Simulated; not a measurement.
# Mg2Sn2O6, r2SCAN: a self-consistent calculation at fixed positions

Program: an electronic-structure code (development build), plane waves with its own PAW datasets. The cell is a known structure type with other elements put in, at an estimated volume. It was generated, and needn't be a real material.

## Input

Lengths are in Å, energies in eV and positions fractional. Keys for the starting density, mixing and convergence are left out.

```yaml
crystal:
  lattice:
    - [2.569481, 4.450472, 0.0]
    - [-2.569481, 4.450472, 0.0]
    - [-2.569481, 1.483487, 4.767917]
  atoms:
    - { symbol: Mg, position: [0.359, 0.282, 0.077] }
    - { symbol: Mg, position: [0.641, 0.718, 0.923] }
    - { symbol: Sn, position: [0.15363, 0.69274, 0.46089] }
    - { symbol: Sn, position: [0.84637, 0.30726, 0.53911] }
    - { symbol: O, position: [0.5606, 0.2231, 0.7308] }
    - { symbol: O, position: [0.2163, 0.8298, 0.7308] }
    - { symbol: O, position: [0.9539, 0.4855, 0.7308] }
    - { symbol: O, position: [0.4394, 0.7769, 0.2692] }
    - { symbol: O, position: [0.7837, 0.1702, 0.2692] }
    - { symbol: O, position: [0.0461, 0.5145, 0.2692] }
kpoints:
  mp_grid: { grid: [4, 5, 4], shift: [0.0, 0.5, 0.0] }
magnetization:
  spin_polarized: false
scf:
  occupations: { method: cold, width: 0.0727 }
  lower_state_search: "off"
hamiltonian:
  pseudopotentials: { kind: paw }
  xc: r2scan
basis:
  ecutwfc: 500
```

## Result

- Free energy: -19347.6312 eV per cell, -1934.7631 eV per atom (its zero depends on the PAW datasets)
- Energy extrapolated to zero smearing: -19347.6312 eV per cell
- Valence electrons: 84
- k-points at the start of the run: 42
- Spin: not polarised

Electrons near each atom are the smooth valence density's integral over a sphere (radii in Å: Mg 1.40, Sn 1.40, O 0.95). The spheres may overlap, only waves up to 11 Å⁻¹ are summed, and the values aren't ionic charges.

| Atom | Electrons |
|---|---|
| Mg 1 | 9.26 |
| Mg 2 | 9.26 |
| Sn 3 | 13.41 |
| Sn 4 | 13.41 |
| O 5 | 5.89 |
| O 6 | 5.89 |
| O 7 | 5.89 |
| O 8 | 5.89 |
| O 9 | 5.89 |
| O 10 | 5.89 |

Long-wave Fourier components of the smooth valence density, as its integral over the cell times exp(-iG·r), in electrons:

| h k l | d, Å | Re | Im |
|---|---|---|---|
| 0 0 1 | 4.768 | -9.99 | 0.00 |
| 0 1 1 | 4.250 | 3.92 | 0.00 |
| 1 0 0 | 4.250 | 3.92 | 0.00 |
| 1 1 0 | 4.250 | 3.92 | 0.00 |
| 0 1 0 | 3.779 | -13.3 | 0.00 |
| 1 0 -1 | 3.779 | -13.3 | 0.00 |
| 1 1 1 | 3.779 | -13.3 | 0.00 |
| 1 0 1 | 2.788 | -21.5 | 0.00 |
| 1 1 -1 | 2.788 | -21.5 | 0.00 |
| 0 1 2 | 2.788 | -21.5 | 0.00 |
| 1 -1 -1 | 2.570 | 15.7 | 0.00 |
| 2 1 0 | 2.570 | 15.7 | 0.00 |
| 1 2 1 | 2.570 | 15.7 | 0.00 |
| 0 1 -1 | 2.406 | 3.91 | 0.00 |

This state isn't known to be the ground state.
